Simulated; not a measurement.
# Ni2P2Lu, r2SCAN0: a self-consistent calculation at fixed positions

Program: an electronic-structure code (development build), plane waves with its own PAW datasets. The cell is a known structure type with other elements put in, at an estimated volume. It was generated, and needn't be a real material.

## Input

Lengths are in Å, energies in eV and positions fractional. Keys for the starting density, mixing and convergence are left out.

```yaml
crystal:
  lattice:
    - [0.0, 3.817532, 0.0]
    - [3.817532, 0.0, 0.0]
    - [1.908766, 1.908766, -4.584998]
  atoms:
    - { symbol: Ni, position: [0.75, 0.25, 0.5], spin: 2.0 }
    - { symbol: Ni, position: [0.25, 0.75, 0.5], spin: -2.0 }
    - { symbol: P, position: [0.375, 0.375, 0.25] }
    - { symbol: P, position: [0.625, 0.625, 0.75] }
    - { symbol: Lu, position: [0.0, 0.0, 0.0] }
kpoints:
  mp_grid: { grid: [5, 5, 4], shift: [0, 0, 0] }
magnetization:
  spin_polarized: true
scf:
  occupations: { method: fermi_dirac, width: 0.0426 }
hamiltonian:
  pseudopotentials: { kind: paw }
  xc: r2scan0
basis:
  ecutwfc: 500
```

## Result

- Free energy: -27946.7694 eV per cell, -5589.3539 eV per atom (its zero depends on the PAW datasets)
- Energy extrapolated to zero smearing: -27946.7687 eV per cell
- Valence electrons: 71
- k-points at the start of the run: 33
- Spin: collinear, with every site's spin moment under 0.01 μB

Electrons near each atom are the smooth valence density's integral over a sphere (radii in Å: Ni 1.38, P 1.39, Lu 1.40). The spheres may overlap, only waves up to 11 Å⁻¹ are summed, and the values aren't ionic charges.

| Atom | Electrons |
|---|---|
| Ni 1 | 18.48 |
| Ni 2 | 18.48 |
| P 3 | 5.25 |
| P 4 | 5.25 |
| Lu 5 | 22.95 |

Long-wave Fourier components of the smooth valence density, as its integral over the cell times exp(-iG·r), in electrons:

| h k l | d, Å | Re | Im |
|---|---|---|---|
| 0 0 1 | 4.585 | -11.0 | 0.00 |
| 0 1 0 | 3.524 | 15.4 | 0.00 |
| 0 1 1 | 3.524 | 15.4 | 0.00 |
| 1 0 0 | 3.524 | 15.4 | 0.00 |
| 1 0 1 | 3.524 | 15.4 | 0.00 |
| 1 1 1 | 2.699 | -7.27 | 0.00 |
| 1 -1 0 | 2.699 | -7.28 | 0.00 |
| 0 1 2 | 2.386 | 16.0 | 0.00 |
| 0 1 -1 | 2.386 | 15.9 | 0.00 |
| 1 0 2 | 2.386 | 16.0 | 0.00 |
| 1 0 -1 | 2.386 | 15.9 | 0.00 |
| 1 1 0 | 2.326 | 38.1 | 0.00 |
| 1 1 2 | 2.326 | 38.1 | 0.00 |
| 1 -1 1 | 2.326 | 38.1 | 0.00 |

This state isn't known to be the ground state.
